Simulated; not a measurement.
# F6KAu, PBE: a self-consistent calculation at fixed positions

Program: an electronic-structure code (development build), plane waves with its own PAW datasets. The cell is a known structure type with other elements put in, then strained and with its atoms displaced. It was generated, and needn't be a real material.

## Input

Lengths are in Å, energies in eV and positions fractional. Keys for the starting density, mixing and convergence are left out.

```yaml
crystal:
  lattice:
    - [5.192882, -0.01274, -0.014903]
    - [-0.600595, 5.066972, -0.047085]
    - [-0.601007, -0.693676, 4.942917]
  atoms:
    - { symbol: F, position: [0.11448, 0.825798, 0.728913] }
    - { symbol: F, position: [0.723299, 0.077343, 0.795611] }
    - { symbol: F, position: [0.817092, 0.742993, 0.096122] }
    - { symbol: F, position: [0.904232, 0.188093, 0.282465] }
    - { symbol: F, position: [0.289433, 0.92668, 0.205911] }
    - { symbol: F, position: [0.193565, 0.340044, 0.939037] }
    - { symbol: K, position: [0.511569, 0.490192, 0.503779] }
    - { symbol: Au, position: [0.996423, 0.997497, 0.994001] }
kpoints:
  mp_grid: { grid: [4, 4, 4], shift: [0.0, 0.0, 0.5] }
magnetization:
  spin_polarized: false
scf:
  occupations: { method: fermi_dirac }
  lower_state_search: "off"
hamiltonian:
  pseudopotentials: { kind: paw }
  xc: pbe
basis:
  ecutwfc: 420
```

## Result

- Free energy: -19529.8471 eV per cell, -2441.2309 eV per atom (its zero depends on the PAW datasets)
- Energy extrapolated to zero smearing: -19529.8471 eV per cell
- Valence electrons: 70
- k-points at the start of the run: 32
- Spin: not polarised

Electrons near each atom are the smooth valence density's integral over a sphere (radii in Å: F 0.96, K 1.40, Au 1.40). The spheres may overlap, only waves up to 11 Å⁻¹ are summed, and the values aren't ionic charges.

| Atom | Electrons |
|---|---|
| F 1 | 6.89 |
| F 2 | 6.83 |
| F 3 | 6.92 |
| F 4 | 6.81 |
| F 5 | 6.74 |
| F 6 | 6.67 |
| K 7 | 7.77 |
| Au 8 | 20.50 |

Long-wave Fourier components of the smooth valence density, as the integral over the cell of the density times exp(-iG·r), in electrons:

| h k l | d, Å | Re | Im |
|---|---|---|---|
| 1 0 0 | 5.104 | 20.8 | 0.09 |
| 0 1 0 | 5.009 | 21.5 | 0.34 |
| 0 0 1 | 4.934 | 21.0 | -0.48 |
| 1 -1 0 | 3.852 | 18.1 | 1.67 |
| 1 0 -1 | 3.826 | 19.8 | -0.82 |
| 0 1 -1 | 3.810 | 18.4 | 1.43 |
| 1 1 0 | 3.351 | 20.0 | 2.53 |
| 1 0 1 | 3.323 | 20.3 | -1.10 |
| 0 1 1 | 3.280 | 16.3 | 0.76 |
| 1 1 -1 | 3.058 | 10.7 | 1.05 |
| 1 -1 1 | 3.049 | 11.3 | 1.61 |
| 1 -1 -1 | 3.023 | 12.5 | 3.39 |
| 1 1 1 | 2.554 | -16.5 | 5.43 |
| 2 0 0 | 2.552 | 0.35 | 0.72 |

This state isn't known to be the ground state.
